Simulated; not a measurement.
# Mg2In4S8, PBE: a self-consistent calculation at fixed positions

Program: an electronic-structure code (development build), plane waves with its own PAW datasets. The cell is strained, with displaced atoms. It was generated, and needn't be a real material.

## Input

Lengths are in Å, energies in eV and positions fractional. Keys for the starting density, mixing and convergence are left out.

```yaml
crystal:
  lattice:
    - [0.006372, 5.314929, 5.317174]
    - [5.317491, 0.007908, 5.315638]
    - [5.319223, 5.315125, 0.006176]
  atoms:
    - { symbol: Mg, position: [0.994242, 0.004657, 0.994012] }
    - { symbol: Mg, position: [0.263947, 0.245861, 0.244727] }
    - { symbol: In, position: [0.624945, 0.605305, 0.623185] }
    - { symbol: In, position: [0.126254, 0.608156, 0.63501] }
    - { symbol: In, position: [0.626635, 0.63843, 0.111441] }
    - { symbol: In, position: [0.624196, 0.125683, 0.618963] }
    - { symbol: S, position: [0.384767, 0.378805, 0.380759] }
    - { symbol: S, position: [0.398662, 0.864068, 0.864141] }
    - { symbol: S, position: [0.38046, 0.391938, 0.85355] }
    - { symbol: S, position: [0.868262, 0.386099, 0.868601] }
    - { symbol: S, position: [0.84683, 0.387072, 0.375652] }
    - { symbol: S, position: [0.867151, 0.858249, 0.867303] }
    - { symbol: S, position: [0.379993, 0.857063, 0.38397] }
    - { symbol: S, position: [0.861338, 0.854976, 0.418749] }
kpoints:
  mp_grid: { grid: [3, 3, 3], shift: [0.0, 0.0, 0.0] }
magnetization:
  spin_polarized: false
scf:
  occupations: { method: tetrahedron }
  lower_state_search: "off"
hamiltonian:
  pseudopotentials: { kind: paw }
  xc: pbe
basis:
  ecutwfc: 420
```

## Result

- Free energy: -33466.0976 eV per cell, -2390.4355 eV per atom (its zero depends on the PAW datasets)
- Valence electrons: 120
- k-points at the start of the run: 14
- Spin: not polarised

Electrons near each atom are the smooth valence density's integral over a sphere (radii in Å: Mg 1.40, In 1.40, S 1.32). The spheres may overlap, only waves up to 11 Å⁻¹ are summed, and the values aren't ionic charges.

| Atom | Electrons |
|---|---|
| Mg 1 | 9.05 |
| Mg 2 | 9.11 |
| In 3 | 11.56 |
| In 4 | 11.50 |
| In 5 | 11.51 |
| In 6 | 11.49 |
| S 7 | 5.43 |
| S 8 | 5.42 |
| S 9 | 5.48 |
| S 10 | 5.45 |
| S 11 | 5.44 |
| S 12 | 5.46 |
| S 13 | 5.42 |
| S 14 | 5.42 |

Long-wave Fourier components of the smooth valence density, as its integral over the cell times exp(-iG·r), in electrons:

| h k l | d, Å | Re | Im |
|---|---|---|---|
| 1 1 1 | 6.143 | -8.82 | -7.76 |
| 0 0 1 | 6.133 | -7.99 | 10.3 |
| 1 0 0 | 6.133 | -9.83 | 9.28 |
| 0 1 0 | 6.131 | -10.0 | 7.65 |
| 0 1 1 | 5.315 | 0.38 | -0.40 |
| 1 1 0 | 5.313 | -1.02 | 0.44 |
| 1 0 1 | 5.311 | 0.56 | 1.18 |
| 1 1 2 | 3.760 | 15.8 | 0.15 |
| 1 2 1 | 3.759 | 15.7 | -2.86 |
| 2 1 1 | 3.759 | 15.7 | -2.07 |
| 1 0 -1 | 3.756 | 15.8 | -1.52 |
| 1 -1 0 | 3.754 | 15.5 | -0.12 |
| 0 1 -1 | 3.754 | 15.7 | 3.02 |
| 1 2 2 | 3.207 | 20.3 | -16.6 |

This state isn't known to be the ground state.
